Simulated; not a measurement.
# Cs2Co2Be6, r2SCAN: a self-consistent calculation at fixed positions

Program: an electronic-structure code (development build), plane waves with its own PAW datasets. The cell is a known structure type with other elements put in, at an estimated volume. It was generated, and needn't be a real material.

## Input

Lengths are in Å, energies in eV and positions fractional. Keys for the starting density, mixing and convergence are left out.

```yaml
crystal:
  lattice:
    - [6.167717, 0.0, 0.0]
    - [-3.083859, 5.341401, 0.0]
    - [0.0, 0.0, 5.165385]
  atoms:
    - { symbol: Cs, position: [0.3333, 0.6667, 0.75] }
    - { symbol: Cs, position: [0.6666, 0.3333, 0.25] }
    - { symbol: Co, position: [0.0, 0.0, 0.0] }
    - { symbol: Co, position: [0.0, 0.0, 0.5] }
    - { symbol: Be, position: [0.1545, 0.8455, 0.25] }
    - { symbol: Be, position: [0.309, 0.1545, 0.75] }
    - { symbol: Be, position: [0.1545, 0.309, 0.25] }
    - { symbol: Be, position: [0.8455, 0.1545, 0.75] }
    - { symbol: Be, position: [0.691, 0.8455, 0.25] }
    - { symbol: Be, position: [0.8455, 0.691, 0.75] }
kpoints:
  mp_grid: { grid: [4, 4, 4], shift: [0.0, 0.0, 0.0] }
magnetization:
  spin_polarized: false
scf:
  occupations: { method: fermi_dirac }
  lower_state_search: "off"
hamiltonian:
  pseudopotentials: { kind: paw }
  xc: r2scan
basis:
  ecutwfc: 500
```

## Result

- Free energy: -22184.8260 eV per cell, -2218.4826 eV per atom (its zero depends on the PAW datasets)
- Energy extrapolated to zero smearing: -22184.7766 eV per cell
- Valence electrons: 64
- k-points at the start of the run: 21
- Spin: not polarised

Electrons near each atom are the smooth valence density's integral over a sphere (radii in Å: Cs 1.40, Co 1.39, Be 1.31). The spheres may overlap, only waves up to 11 Å⁻¹ are summed, and the values aren't ionic charges.

| Atom | Electrons |
|---|---|
| Cs 1 | 6.79 |
| Cs 2 | 6.79 |
| Co 3 | 17.28 |
| Co 4 | 17.28 |
| Be 5 | 1.86 |
| Be 6 | 1.86 |
| Be 7 | 1.86 |
| Be 8 | 1.86 |
| Be 9 | 1.86 |
| Be 10 | 1.86 |

Long-wave Fourier components of the smooth valence density, as its integral over the cell times exp(-iG·r), in electrons:

| h k l | d, Å | Re | Im |
|---|---|---|---|
| 0 1 0 | 5.341 | 26.9 | 0.00 |
| 1 0 0 | 5.341 | 26.9 | 0.00 |
| 1 -1 0 | 5.341 | 26.9 | 0.00 |
| 0 1 1 | 3.713 | -6.20 | 0.00 |
| 0 1 -1 | 3.713 | 6.20 | 0.00 |
| 1 0 1 | 3.713 | 6.20 | 0.00 |
| 1 0 -1 | 3.713 | -6.20 | 0.00 |
| 1 -1 1 | 3.713 | -6.20 | 0.00 |
| 1 -1 -1 | 3.713 | 6.20 | 0.00 |
| 1 1 0 | 3.084 | 31.1 | 0.00 |
| 1 -2 0 | 3.084 | 31.1 | 0.00 |
| 2 -1 0 | 3.084 | 31.1 | 0.00 |
| 0 2 0 | 2.671 | 20.2 | 0.00 |
| 2 0 0 | 2.671 | 20.2 | 0.00 |

This state isn't known to be the ground state.
